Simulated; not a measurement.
# Lu2Br2O4H4, PBE: a self-consistent calculation at fixed positions

Program: an electronic-structure code (development build), plane waves with its own PAW datasets. The cell is a known structure type with other elements put in, then strained and with its atoms displaced. It was generated, and needn't be a real material.

## Input

Lengths are in Å, energies in eV and positions fractional. Keys for the starting density, mixing and convergence are left out.

```yaml
crystal:
  lattice:
    - [6.154708, 0.02208, -0.049631]
    - [0.012544, 3.623821, -0.013931]
    - [-1.729198, -0.031123, 6.385961]
  atoms:
    - { symbol: Lu, position: [0.286232, 0.254099, 0.111638] }
    - { symbol: Lu, position: [0.728355, 0.763739, 0.897326] }
    - { symbol: Br, position: [0.232082, 0.757727, 0.42478] }
    - { symbol: Br, position: [0.771587, 0.25457, 0.581617] }
    - { symbol: O, position: [0.107292, 0.747862, 0.904115] }
    - { symbol: O, position: [0.891165, 0.243322, 0.093142] }
    - { symbol: H, position: [0.134276, 0.758241, 0.767361] }
    - { symbol: H, position: [0.869282, 0.251769, 0.22611] }
    - { symbol: O, position: [0.538722, 0.75, 0.159719] }
    - { symbol: O, position: [0.461638, 0.253544, 0.841221] }
    - { symbol: H, position: [0.643706, 0.754318, 0.300852] }
    - { symbol: H, position: [0.351024, 0.249578, 0.698332] }
kpoints:
  mp_grid: { grid: [3, 5, 3], shift: [0.0, 0.0, 0.5] }
magnetization:
  spin_polarized: false
scf:
  occupations: { method: fermi_dirac }
  lower_state_search: "off"
hamiltonian:
  pseudopotentials: { kind: paw }
  xc: pbe
basis:
  ecutwfc: 420
```

## Result

- Free energy: -37377.3789 eV per cell, -3114.7816 eV per atom (its zero depends on the PAW datasets)
- Energy extrapolated to zero smearing: -37377.3789 eV per cell
- Valence electrons: 92
- k-points at the start of the run: 23
- Spin: not polarised

Electrons near each atom are the smooth valence density's integral over a sphere (radii in Å: Lu 1.40, Br 1.40, O 0.95, H 0.66). The spheres may overlap, only waves up to 11 Å⁻¹ are summed, and the values aren't ionic charges.

| Atom | Electrons |
|---|---|
| Lu 1 | 22.88 |
| Lu 2 | 22.92 |
| Br 3 | 6.20 |
| Br 4 | 6.20 |
| O 5 | 5.90 |
| O 6 | 5.95 |
| H 7 | 1.06 |
| H 8 | 1.17 |
| O 9 | 5.88 |
| O 10 | 5.85 |
| H 11 | 1.02 |
| H 12 | 0.96 |

Long-wave Fourier components of the smooth valence density, as its integral over the cell times exp(-iG·r), in electrons:

| h k l | d, Å | Re | Im |
|---|---|---|---|
| 0 0 1 | 6.372 | 40.1 | -0.69 |
| 1 0 0 | 5.928 | -8.65 | 0.38 |
| 1 0 -1 | 5.074 | 17.3 | -0.33 |
| 1 0 1 | 3.854 | -24.9 | 2.49 |
| 0 1 0 | 3.624 | 1.29 | -0.06 |
| 1 0 -2 | 3.187 | 26.8 | 0.32 |
| 0 0 2 | 3.186 | 9.17 | -0.54 |
| 0 1 -1 | 3.160 | 17.2 | -0.44 |
| 0 1 1 | 3.139 | -15.4 | 1.31 |
| 1 1 0 | 3.098 | -24.5 | 3.39 |
| 1 -1 0 | 3.085 | 24.7 | 0.36 |
| 2 0 -1 | 3.016 | -22.6 | 2.14 |
| 2 0 0 | 2.964 | -27.7 | 3.05 |
| 1 1 -1 | 2.963 | -18.2 | 2.44 |

This state isn't known to be the ground state.
